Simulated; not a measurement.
# LiGe2Pd, r2SCAN: a self-consistent calculation at fixed positions

Program: an electronic-structure code (development build), plane waves with its own PAW datasets. The cell is a known structure type with other elements put in, then strained and with its atoms displaced. It was generated, and needn't be a real material.

## Input

Lengths are in Å, energies in eV and positions fractional. Keys for the starting density, mixing and convergence are left out.

```yaml
crystal:
  lattice:
    - [-0.0536, 2.803859, 2.990505]
    - [2.985046, -0.053969, 2.990874]
    - [3.032783, 2.851966, -0.101707]
  atoms:
    - { symbol: Li, position: [0.943411, 0.998732, 0.019954] }
    - { symbol: Ge, position: [0.248763, 0.245763, 0.214885] }
    - { symbol: Ge, position: [0.75986, 0.726672, 0.765617] }
    - { symbol: Pd, position: [0.460094, 0.477385, 0.530531] }
kpoints:
  mp_grid: { grid: [5, 5, 5], shift: [0.0, 0.0, 0.5] }
magnetization:
  spin_polarized: false
scf:
  occupations: { method: fermi_dirac }
  lower_state_search: "off"
hamiltonian:
  pseudopotentials: { kind: paw }
  xc: r2scan
basis:
  ecutwfc: 500
```

## Result

- Free energy: -15796.8701 eV per cell, -3949.2175 eV per atom (its zero depends on the PAW datasets)
- Energy extrapolated to zero smearing: -15796.8478 eV per cell
- Valence electrons: 49
- k-points at the start of the run: 63
- Spin: not polarised

Electrons near each atom are the smooth valence density's integral over a sphere (radii in Å: Li 1.40, Ge 1.40, Pd 1.40). The spheres may overlap, only waves up to 11 Å⁻¹ are summed, and the values aren't ionic charges.

| Atom | Electrons |
|---|---|
| Li 1 | 3.31 |
| Ge 2 | 13.25 |
| Ge 3 | 13.25 |
| Pd 4 | 17.76 |

Long-wave Fourier components of the smooth valence density, as its integral over the cell times exp(-iG·r), in electrons:

| h k l | d, Å | Re | Im |
|---|---|---|---|
| 0 0 1 | 3.508 | -7.43 | 2.43 |
| 0 1 0 | 3.439 | -12.0 | -1.92 |
| 1 0 0 | 3.431 | -9.85 | -2.49 |
| 1 1 1 | 3.354 | -13.2 | -2.38 |
| 1 1 0 | 3.039 | -6.84 | 4.04 |
| 0 1 1 | 3.034 | -5.57 | -3.68 |
| 1 0 1 | 2.854 | -5.54 | 0.46 |
| 1 0 -1 | 2.184 | 24.4 | 2.99 |
| 0 1 -1 | 2.117 | 23.9 | 3.23 |
| 1 2 1 | 2.112 | 23.8 | 6.17 |
| 1 -1 0 | 2.082 | 24.0 | -0.33 |
| 1 1 2 | 2.076 | 23.4 | 2.82 |
| 2 1 1 | 2.045 | 22.6 | 5.52 |
| 1 1 -1 | 1.856 | -6.66 | -2.93 |

This state isn't known to be the ground state.
